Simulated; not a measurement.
# Mo2Ir2, r2SCAN: a self-consistent calculation at fixed positions

Program: an electronic-structure code (development build), plane waves with its own PAW datasets. The cell is a crystal's, with a point defect. It was generated, and needn't be a real material.

## Input

Lengths are in Å, energies in eV and positions fractional. Keys for the starting density, mixing and convergence are left out.

```yaml
crystal:
  lattice:
    - [4.437689, 0.058792, 0.118891]
    - [0.036531, 2.738016, -0.004746]
    - [0.128958, -0.008284, 4.748586]
  atoms:
    - { symbol: Mo, position: [0.197746, 0.549817, 0.688582] }
    - { symbol: Ir, position: [0.76196, 0.511739, 0.313564] }
    - { symbol: Ir, position: [0.264586, 0.968725, 0.147791] }
    - { symbol: Mo, position: [0.727417, 0.982645, 0.840465] }
kpoints:
  mp_grid: { grid: [4, 7, 4], shift: [0.0, 0.5, 0.5] }
magnetization:
  spin_polarized: false
scf:
  occupations: { method: fermi_dirac, width: 0.0643 }
  lower_state_search: "off"
hamiltonian:
  pseudopotentials: { kind: paw }
  xc: r2scan
basis:
  ecutwfc: 500
```

## Result

- Free energy: -33832.1827 eV per cell, -8458.0457 eV per atom (its zero depends on the PAW datasets)
- Energy extrapolated to zero smearing: -33832.1590 eV per cell
- Valence electrons: 62
- k-points at the start of the run: 56
- Spin: not polarised

Electrons near each atom are the smooth valence density's integral over a sphere (radii in Å: Mo 1.40, Ir 1.40). The spheres may overlap, only waves up to 11 Å⁻¹ are summed, and the values aren't ionic charges.

| Atom | Electrons |
|---|---|
| Mo 1 | 13.10 |
| Ir 2 | 16.27 |
| Ir 3 | 16.40 |
| Mo 4 | 13.21 |

Long-wave Fourier components of the smooth valence density, as the integral over the cell of the density times exp(-iG·r), in electrons:

| h k l | d, Å | Re | Im |
|---|---|---|---|
| 0 0 1 | 4.743 | 4.60 | -4.14 |
| 1 0 0 | 4.432 | 1.69 | 0.50 |
| 1 0 1 | 3.329 | -0.91 | -1.56 |
| 1 0 -1 | 3.154 | -4.13 | -4.59 |
| 0 1 0 | 2.737 | 0.15 | 5.39 |
| 0 1 -1 | 2.376 | 13.0 | -0.41 |
| 0 0 2 | 2.372 | -13.8 | -0.58 |
| 0 1 1 | 2.366 | 11.9 | 1.10 |
| 1 1 0 | 2.357 | -1.85 | -3.62 |
| 1 -1 0 | 2.301 | -5.54 | -4.28 |
| 2 0 0 | 2.216 | -22.3 | -2.30 |
| 1 0 2 | 2.140 | -19.3 | -2.19 |
| 1 1 1 | 2.132 | -19.1 | -1.38 |
| 1 -1 1 | 2.097 | -17.9 | -1.34 |

This state isn't known to be the ground state.
